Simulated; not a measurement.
# PtCdC6N6Zn, r2SCAN: a self-consistent calculation at fixed positions

Program: an electronic-structure code (development build), plane waves with its own PAW datasets. The cell is a crystal's, with a point defect. It was generated, and needn't be a real material.

## Input

Lengths are in Å, energies in eV and positions fractional. Keys for the starting density, mixing and convergence are left out.

```yaml
crystal:
  lattice:
    - [0.157531, 5.664738, 5.949307]
    - [5.822298, 0.148165, 5.958672]
    - [5.808249, 5.660056, 0.162214]
  atoms:
    - { symbol: Pt, position: [0.000823, 0.996254, 0.001727] }
    - { symbol: Cd, position: [0.501035, 0.499014, 0.500135] }
    - { symbol: C, position: [0.816781, 0.184425, 0.810948] }
    - { symbol: C, position: [0.815992, 0.188401, 0.184062] }
    - { symbol: C, position: [0.186333, 0.814589, 0.183812] }
    - { symbol: C, position: [0.186903, 0.816665, 0.813641] }
    - { symbol: C, position: [0.814919, 0.814132, 0.186363] }
    - { symbol: C, position: [0.18484, 0.189575, 0.814765] }
    - { symbol: "N", position: [0.715434, 0.289345, 0.713313] }
    - { symbol: "N", position: [0.71338, 0.286193, 0.286871] }
    - { symbol: "N", position: [0.283847, 0.716635, 0.28537] }
    - { symbol: "N", position: [0.283699, 0.715675, 0.714007] }
    - { symbol: "N", position: [0.710321, 0.716742, 0.285131] }
    - { symbol: "N", position: [0.285789, 0.282738, 0.717238] }
    - { symbol: Zn, position: [0.308677, 0.21404, 0.324345] }
kpoints:
  mp_grid: { grid: [3, 3, 3], shift: [0.0, 0.5, 0.5] }
magnetization:
  spin_polarized: false
scf:
  occupations: { method: cold, width: 0.0395 }
  lower_state_search: "off"
hamiltonian:
  pseudopotentials: { kind: paw }
  xc: r2scan
basis:
  ecutwfc: 500
```

## Result

- Free energy: -27942.1464 eV per cell, -1862.8098 eV per atom (its zero depends on the PAW datasets)
- Energy extrapolated to zero smearing: -27942.1464 eV per cell
- Valence electrons: 104
- k-points at the start of the run: 14
- Spin: not polarised

Electrons near each atom are the smooth valence density's integral over a sphere (radii in Å: Pt 1.40, Cd 1.40, C 1.06, N 1.02, Zn 1.40). The spheres may overlap, only waves up to 11 Å⁻¹ are summed, and the values aren't ionic charges.

| Atom | Electrons |
|---|---|
| Pt 1 | 17.23 |
| Cd 2 | 18.38 |
| C 3 | 4.80 |
| C 4 | 4.60 |
| C 5 | 4.82 |
| C 6 | 4.61 |
| C 7 | 4.43 |
| C 8 | 4.61 |
| N 9 | 5.43 |
| N 10 | 5.32 |
| N 11 | 5.42 |
| N 12 | 5.31 |
| N 13 | 5.21 |
| N 14 | 5.33 |
| Zn 15 | 10.85 |

Long-wave Fourier components of the smooth valence density, as its integral over the cell times exp(-iG·r), in electrons:

| h k l | d, Å | Re | Im |
|---|---|---|---|
| 1 1 1 | 6.795 | 6.16 | 9.15 |
| 0 1 0 | 6.561 | 2.41 | -10.5 |
| 1 0 0 | 6.552 | -3.99 | -10.3 |
| 0 0 1 | 6.548 | -5.02 | -9.89 |
| 1 1 0 | 5.869 | 41.0 | 1.40 |
| 0 1 1 | 5.733 | 41.0 | 2.78 |
| 1 0 1 | 5.586 | 43.8 | 7.49 |
| 1 2 1 | 4.162 | 29.5 | -3.13 |
| 2 1 1 | 4.100 | 25.8 | -8.23 |
| 1 1 2 | 4.051 | 24.8 | -8.69 |
| 1 0 -1 | 4.043 | 29.9 | 0.59 |
| 0 1 -1 | 3.994 | 27.4 | 6.73 |
| 1 -1 0 | 3.952 | 27.9 | -6.03 |
| 2 2 1 | 3.579 | -8.00 | -6.22 |

This state isn't known to be the ground state.
